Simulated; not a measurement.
# KNdS2, r2SCAN: a self-consistent calculation at fixed positions

Program: an electronic-structure code (development build), plane waves with its own PAW datasets. The cell is a slab in vacuum. It was generated, and needn't be a real material.

## Input

Lengths are in Å, energies in eV and positions fractional. Keys for the starting density, mixing and convergence are left out.

```yaml
crystal:
  lattice:
    - [4.2607, 0.0, 0.0]
    - [-2.101686, -7.480858, 0.0]
    - [0.0, 0.0, 19.63353676]
  atoms:
    - { symbol: K, position: [0.717432, 0.046223, 0.52642018] }
    - { symbol: Nd, position: [0.454947, 0.486959, 0.4329327] }
    - { symbol: S, position: [0.060352, 0.742371, 0.47689037] }
    - { symbol: S, position: [0.392552, 0.349772, 0.5670673] }
kpoints:
  mp_grid: { grid: [5, 3, 1], shift: [0.0, 0.5, 0.0] }
magnetization:
  spin_polarized: true
scf:
  occupations: { method: fermi_dirac }
hamiltonian:
  pseudopotentials: { kind: paw }
  xc: r2scan
efield:
  axis: 3
  dipole_correction: true
  amplitude: -0.214
basis:
  ecutwfc: 500
```

## Result

- Free energy: -10702.7867 eV per cell, -2675.6967 eV per atom (its zero depends on the PAW datasets)
- Energy extrapolated to zero smearing: -10702.7454 eV per cell
- Valence electrons: 35
- k-points at the start of the run: 8
- Spin: collinear
- Total spin moment of the cell: about 3.0 μB

Electrons near each atom are the smooth valence density's integral over a sphere (radii in Å: K 1.40, Nd 1.40, S 1.32). The spheres may overlap, only waves up to 11 Å⁻¹ are summed, and the values aren't ionic charges. The spin moments are the program's own, from other spheres that don't overlap.

| Atom | Electrons | Spin moment, μB |
|---|---|---|
| K 1 | 7.82 | 0.00 |
| Nd 2 | 11.49 | 3.47 |
| S 3 | 5.17 | -0.14 |
| S 4 | 5.08 | -0.44 |

Long-wave Fourier components of the smooth valence density, as the integral over the cell of the density times exp(-iG·r), in electrons:

| h k l | d, Å | Re | Im |
|---|---|---|---|
| 0 0 1 | 19.634 | -32.5 | -2.35 |
| 0 0 2 | 9.817 | 25.7 | 3.99 |
| 0 1 0 | 7.481 | -7.81 | -1.97 |
| 0 1 1 | 6.991 | 9.17 | 6.11 |
| 0 1 -1 | 6.991 | 3.75 | -2.99 |
| 0 0 3 | 6.545 | -16.7 | -4.50 |
| 0 1 2 | 5.950 | -7.68 | -8.61 |
| 0 1 -2 | 5.950 | 1.90 | 7.69 |
| 0 1 3 | 4.926 | 4.18 | 9.25 |
| 0 1 -3 | 4.926 | -7.53 | -11.1 |
| 0 0 4 | 4.908 | 7.81 | 3.82 |
| 0 1 4 | 4.104 | -0.06 | -8.32 |
| 0 1 -4 | 4.104 | 11.7 | 12.5 |
| 1 0 0 | 4.102 | -9.15 | -0.42 |

This state isn't known to be the ground state. An open f shell has many self-consistent states, and a run often ends in a higher one.
